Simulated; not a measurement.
# Zn2P2Ca, BLYP: a self-consistent calculation at fixed positions

Program: an electronic-structure code (development build), plane waves with its own PAW datasets. The cell is strained, with displaced atoms. It was generated, and needn't be a real material.

## Input

Lengths are in Å, energies in eV and positions fractional. Keys for the starting density, mixing and convergence are left out.

```yaml
crystal:
  lattice:
    - [1.954248, 3.465629, 0.02959]
    - [-2.038835, 3.514465, 0.017689]
    - [0.020146, 0.046211, 6.78303]
  atoms:
    - { symbol: Zn, position: [0.354125, 0.31923, 0.635562] }
    - { symbol: Zn, position: [0.654158, 0.688886, 0.376784] }
    - { symbol: P, position: [0.336168, 0.329759, 0.260465] }
    - { symbol: P, position: [0.661902, 0.673923, 0.750128] }
    - { symbol: Ca, position: [0.984203, 0.009393, 0.99264] }
kpoints:
  mp_grid: { grid: [5, 5, 3], shift: [0.0, 0.0, 0.5] }
magnetization:
  spin_polarized: false
scf:
  occupations: { method: fermi_dirac }
  lower_state_search: "off"
hamiltonian:
  pseudopotentials: { kind: paw }
  xc: blyp
basis:
  ecutwfc: 420
```

## Result

- Free energy: -10002.5133 eV per cell, -2000.5027 eV per atom (its zero depends on the PAW datasets)
- Energy extrapolated to zero smearing: -10002.5128 eV per cell
- Valence electrons: 44
- k-points at the start of the run: 38
- Spin: not polarised

Electrons near each atom are the smooth valence density's integral over a sphere (radii in Å: Zn 1.40, P 1.39, Ca 1.40). The spheres may overlap, only waves up to 11 Å⁻¹ are summed, and the values aren't ionic charges.

| Atom | Electrons |
|---|---|
| Zn 1 | 11.36 |
| Zn 2 | 11.35 |
| P 3 | 4.68 |
| P 4 | 4.73 |
| Ca 5 | 8.52 |

Long-wave Fourier components of the smooth valence density, as its integral over the cell times exp(-iG·r), in electrons:

| h k l | d, Å | Re | Im |
|---|---|---|---|
| 0 0 1 | 6.782 | -6.78 | 0.97 |
| 0 1 0 | 3.502 | -3.29 | -0.16 |
| 1 1 0 | 3.489 | -5.45 | 0.74 |
| 1 0 0 | 3.429 | -6.91 | 0.89 |
| 0 0 2 | 3.391 | 0.45 | 0.99 |
| 1 1 1 | 3.120 | 4.59 | 0.79 |
| 0 1 1 | 3.114 | 18.4 | -0.96 |
| 0 1 -1 | 3.110 | 2.62 | -0.61 |
| 1 1 -1 | 3.085 | 19.1 | -0.34 |
| 1 0 1 | 3.075 | 19.3 | -0.17 |
| 1 0 -1 | 3.046 | 5.86 | 0.40 |
| 1 1 2 | 2.449 | 18.7 | -1.16 |
| 0 1 2 | 2.438 | -7.54 | 1.44 |
| 0 1 -2 | 2.434 | 19.4 | 0.07 |

This state isn't known to be the ground state.
